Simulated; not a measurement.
# Ge2V6, a composed functional: a self-consistent calculation at fixed positions

Program: an electronic-structure code (development build), plane waves with its own PAW datasets. The cell matches entry 1538282 of the Crystallography Open Database, at 1.020 times its volume per atom.

## Input

Lengths are in Å, energies in eV and positions fractional. Keys for the starting density, mixing and convergence are left out.

```yaml
crystal:
  lattice:
    - [4.79128279, 0.0, 0.0]
    - [0.0, 4.79128279, 0.0]
    - [0.0, 0.0, 4.79128279]
  atoms:
    - { symbol: Ge, position: [0.0, 0.0, 0.0] }
    - { symbol: Ge, position: [0.5, 0.5, 0.5] }
    - { symbol: V, position: [0.25, 0.0, 0.5] }
    - { symbol: V, position: [0.5, 0.75, 0.0] }
    - { symbol: V, position: [0.75, 0.0, 0.5] }
    - { symbol: V, position: [0.5, 0.25, 0.0] }
    - { symbol: V, position: [0.0, 0.5, 0.75] }
    - { symbol: V, position: [0.0, 0.5, 0.25] }
kpoints:
  mp_grid: { grid: [4, 4, 4], shift: [0.5, 0.5, 0.5] }
magnetization:
  spin_polarized: false
scf:
  occupations: { method: fermi_dirac, width: 0.0114 }
  lower_state_search: "off"
hamiltonian:
  pseudopotentials: { kind: paw }
  xc:
    exchange: { pbe: { weight: 1.0, kappa: 1.29, mu: 0.141 } }
    correlation: pbe
basis:
  ecutwfc: 420
```

## Result

- Free energy: -25852.5931 eV per cell, -3231.5741 eV per atom (its zero depends on the PAW datasets)
- Energy extrapolated to zero smearing: -25852.5861 eV per cell
- Valence electrons: 106
- k-points at the start of the run: 4
- Spin: not polarised

Electrons near each atom are the smooth valence density's integral over a sphere (radii in Å: Ge 1.40, V 1.40). The spheres may overlap, only waves up to 11 Å⁻¹ are summed, and the values aren't ionic charges.

| Atom | Electrons |
|---|---|
| Ge 1 | 13.41 |
| Ge 2 | 13.41 |
| V 3 | 12.52 |
| V 4 | 12.52 |
| V 5 | 12.52 |
| V 6 | 12.52 |
| V 7 | 12.52 |
| V 8 | 12.52 |

Long-wave Fourier components of the smooth valence density, as its integral over the cell times exp(-iG·r), in electrons:

| h k l | d, Å | Re | Im |
|---|---|---|---|
| 0 1 1 | 3.388 | 2.47 | 0.00 |
| 0 1 -1 | 3.388 | 2.47 | 0.00 |
| 1 0 1 | 3.388 | 2.47 | 0.00 |
| 1 0 -1 | 3.388 | 2.47 | 0.00 |
| 1 1 0 | 3.388 | 2.47 | 0.00 |
| 1 -1 0 | 3.388 | 2.47 | 0.00 |
| 0 0 2 | 2.396 | 30.6 | 0.00 |
| 0 2 0 | 2.396 | 30.6 | 0.00 |
| 2 0 0 | 2.396 | 30.6 | 0.00 |
| 0 1 2 | 2.143 | 24.4 | 0.00 |
| 0 1 -2 | 2.143 | 24.4 | 0.00 |
| 0 2 1 | 2.143 | -24.4 | 0.00 |
| 0 2 -1 | 2.143 | -24.4 | 0.00 |
| 1 0 2 | 2.143 | -24.4 | 0.00 |

This state isn't known to be the ground state.
